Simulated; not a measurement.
# In2Bi2, PBE: a self-consistent calculation at fixed positions

Program: an electronic-structure code (development build), plane waves with its own PAW datasets. The cell is strained, with displaced atoms. It was generated, and needn't be a real material.

## Input

Lengths are in Å, energies in eV and positions fractional. Keys for the starting density, mixing and convergence are left out.

```yaml
crystal:
  lattice:
    - [5.022777, -0.108336, -0.000125]
    - [-0.108336, 5.113567, 0.006274]
    - [-0.000122, 0.006124, 4.827883]
  atoms:
    - { symbol: In, position: [0.007434, 0.021122, 0.007267] }
    - { symbol: In, position: [0.506705, 0.488407, 0.003951] }
    - { symbol: Bi, position: [0.986625, 0.519353, 0.404836] }
    - { symbol: Bi, position: [0.492679, 0.979177, 0.633283] }
kpoints:
  mp_grid: { grid: [4, 4, 4], shift: [0.0, 0.5, 0.0] }
magnetization:
  spin_polarized: false
scf:
  occupations: { method: fermi_dirac }
  lower_state_search: "off"
hamiltonian:
  pseudopotentials: { kind: paw }
  xc: pbe
basis:
  ecutwfc: 420
```

## Result

- Free energy: -35988.7359 eV per cell, -8997.1840 eV per atom (its zero depends on the PAW datasets)
- Energy extrapolated to zero smearing: -35988.7057 eV per cell
- Valence electrons: 56
- k-points at the start of the run: 32
- Spin: not polarised

Electrons near each atom are the smooth valence density's integral over a sphere (radii in Å: In 1.40, Bi 1.40). The spheres may overlap, only waves up to 11 Å⁻¹ are summed, and the values aren't ionic charges.

| Atom | Electrons |
|---|---|
| In 1 | 11.36 |
| In 2 | 11.36 |
| Bi 3 | 12.78 |
| Bi 4 | 12.80 |

Long-wave Fourier components of the smooth valence density, as its integral over the cell times exp(-iG·r), in electrons:

| h k l | d, Å | Re | Im |
|---|---|---|---|
| 0 1 0 | 5.110 | -0.08 | 0.80 |
| 1 0 0 | 5.019 | -0.03 | 0.39 |
| 0 0 1 | 4.828 | 3.39 | 1.32 |
| 1 -1 0 | 3.660 | -1.32 | -1.39 |
| 0 1 1 | 3.514 | 1.05 | 8.29 |
| 1 1 0 | 3.507 | -1.30 | -2.53 |
| 0 1 -1 | 3.505 | 1.71 | -15.2 |
| 1 0 1 | 3.480 | -0.68 | -12.4 |
| 1 0 -1 | 3.479 | -2.15 | 11.6 |
| 1 -1 -1 | 2.919 | 27.2 | 2.60 |
| 1 -1 1 | 2.914 | 24.5 | -1.32 |
| 1 1 1 | 2.840 | 26.2 | -2.16 |
| 1 1 -1 | 2.835 | 24.0 | 1.33 |
| 0 2 0 | 2.555 | 25.1 | -0.64 |

This state isn't known to be the ground state.
